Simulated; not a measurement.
# MoC5N5, a composed functional: a self-consistent calculation at fixed positions

Program: an electronic-structure code (development build), plane waves with its own PAW datasets. The system is an isolated atom, molecule or cluster in a periodic box.

## Input

Lengths are in Å, energies in eV and positions fractional. Keys for the starting density, mixing and convergence are left out.

```yaml
crystal:
  lattice:
    - [14.748917, 0.0, 0.0]
    - [0.0, 14.748917, 0.0]
    - [0.0, 0.0, 14.748917]
  atoms:
    - { symbol: Mo, position: [0.5, 0.5, 0.5], spin: 2 }
    - { symbol: C, position: [0.653809967, 0.5, 0.5] }
    - { symbol: "N", position: [0.732459808, 0.5, 0.5] }
    - { symbol: C, position: [0.423095016, 0.633203339, 0.5] }
    - { symbol: "N", position: [0.383770096, 0.701316099, 0.5] }
    - { symbol: C, position: [0.423095016, 0.366796661, 0.5] }
    - { symbol: "N", position: [0.383770096, 0.298683901, 0.5] }
    - { symbol: C, position: [0.5, 0.5, 0.653809967] }
    - { symbol: "N", position: [0.5, 0.5, 0.732459808] }
    - { symbol: C, position: [0.5, 0.5, 0.346190033] }
    - { symbol: "N", position: [0.5, 0.5, 0.267540192] }
kpoints:
  mp_grid: { grid: [1, 1, 1], shift: [0, 0, 0] }
magnetization:
  spin_polarized: true
scf:
  occupations: { method: gaussian, width: 0.0111 }
hamiltonian:
  pseudopotentials: { kind: paw }
  xc:
    exchange: pbe
    correlation: pbe
    exx: { coeff: 0.12, omega: 0.28 }
basis:
  ecutwfc: 420
```

## Result

- Free energy: -8117.9600 eV per cell, -737.9964 eV per atom (its zero depends on the PAW datasets)
- Valence electrons: 59
- k-points at the start of the run: 1
- Spin: collinear
- Total spin moment of the cell: about 1.0 μB

Electrons near each atom are the smooth valence density's integral over a sphere (radii in Å: Mo 1.40, C 1.06, N 1.02). The spheres may overlap, only waves up to 11 Å⁻¹ are summed, and the values aren't ionic charges. The spin moments are the program's own, from other spheres that don't overlap.

| Atom | Electrons | Spin moment, μB |
|---|---|---|
| Mo 1 | 12.12 | 0.77 |
| C 2 | 4.55 | -0.02 |
| N 3 | 5.17 | 0.02 |
| C 4 | 4.55 | -0.01 |
| N 5 | 5.16 | 0.00 |
| C 6 | 4.55 | -0.01 |
| N 7 | 5.16 | 0.00 |
| C 8 | 4.58 | -0.01 |
| N 9 | 5.17 | 0.01 |
| C 10 | 4.58 | -0.01 |
| N 11 | 5.17 | 0.01 |

Long-wave Fourier components of the smooth valence density, as its integral over the cell times exp(-iG·r), in electrons:

| h k l | d, Å | Re | Im |
|---|---|---|---|
| 0 0 1 | 14.749 | -45.2 | 0.00 |
| 0 1 0 | 14.749 | -48.0 | 0.00 |
| 1 0 0 | 14.749 | -48.0 | -2.12 |
| 0 1 1 | 10.429 | 34.7 | 0.00 |
| 0 1 -1 | 10.429 | 34.7 | 0.00 |
| 1 0 1 | 10.429 | 34.7 | 2.08 |
| 1 0 -1 | 10.429 | 34.7 | 2.08 |
| 1 1 0 | 10.429 | 39.5 | -3.74 |
| 1 -1 0 | 10.429 | 39.5 | -3.74 |
| 1 1 1 | 8.515 | -26.7 | 3.66 |
| 1 1 -1 | 8.515 | -26.7 | 3.66 |
| 1 -1 1 | 8.515 | -26.7 | 3.66 |
| 1 -1 -1 | 8.515 | -26.7 | 3.66 |
| 0 0 2 | 7.375 | 25.1 | 0.00 |

This state isn't known to be the ground state.
